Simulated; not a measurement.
# Nb2H4, r2SCAN0: a self-consistent calculation at fixed positions

Program: an electronic-structure code (development build), plane waves with its own PAW datasets. The cell is strained, with displaced atoms. It was generated, and needn't be a real material.

## Input

Lengths are in Å, energies in eV and positions fractional. Keys for the starting density, mixing and convergence are left out.

```yaml
crystal:
  lattice:
    - [-2.336695, 4.33451, 2.146848]
    - [2.429433, 5.4e-05, 2.239478]
    - [2.503592, 2.287755, -0.074104]
  atoms:
    - { symbol: Nb, position: [0.019551, 0.064013, 0.936926] }
    - { symbol: Nb, position: [0.48913, 0.540703, 0.985676] }
    - { symbol: H, position: [0.126666, 0.426611, 0.287985] }
    - { symbol: H, position: [0.617232, 0.892095, 0.233002] }
    - { symbol: H, position: [0.390529, 0.104282, 0.760993] }
    - { symbol: H, position: [0.901352, 0.673078, 0.730056] }
kpoints:
  mp_grid: { grid: [2, 4, 4], shift: [0, 0, 0] }
magnetization:
  spin_polarized: false
scf:
  occupations: { method: fermi_dirac }
hamiltonian:
  pseudopotentials: { kind: paw }
  xc: r2scan0
basis:
  ecutwfc: 500
```

## Result

The hybrid ran on the mesh above. Its free energy and density were then corrected to a 4×6×6 mesh, by adding the change that an r2SCAN run showed between the two meshes.

- Free energy: -9189.9028 eV per cell, -1531.6505 eV per atom (its zero depends on the PAW datasets)
- Valence electrons: 30
- k-points at the start of the run: 20
- Spin: not polarised

Electrons near each atom are the smooth valence density's integral over a sphere (radii in Å: Nb 1.40, H 0.66). The spheres may overlap, only waves up to 11 Å⁻¹ are summed, and the values aren't ionic charges.

| Atom | Electrons |
|---|---|
| Nb 1 | 11.44 |
| Nb 2 | 11.43 |
| H 3 | 0.78 |
| H 4 | 0.73 |
| H 5 | 0.78 |
| H 6 | 0.74 |

Long-wave Fourier components of the smooth valence density, as its integral over the cell times exp(-iG·r), in electrons:

| h k l | d, Å | Re | Im |
|---|---|---|---|
| 1 0 0 | 5.146 | -0.05 | -2.08 |
| 0 1 1 | 2.913 | 0.31 | 1.41 |
| 1 0 1 | 2.785 | -0.39 | 0.84 |
| 0 0 1 | 2.763 | 11.6 | 2.97 |
| 0 1 0 | 2.752 | -0.15 | -0.54 |
| 1 -1 0 | 2.652 | 10.6 | 3.43 |
| 1 1 1 | 2.641 | 11.5 | -1.35 |
| 2 0 0 | 2.573 | 11.1 | -0.62 |
| 1 -1 -1 | 2.441 | 8.00 | 0.36 |
| 1 1 0 | 2.251 | 6.39 | -2.72 |
| 2 0 1 | 2.223 | 6.74 | 1.97 |
| 1 0 -1 | 2.190 | -0.82 | -2.06 |
| 2 -1 0 | 2.095 | 0.35 | -0.82 |
| 2 1 1 | 2.023 | -0.09 | -1.18 |

This state isn't known to be the ground state.
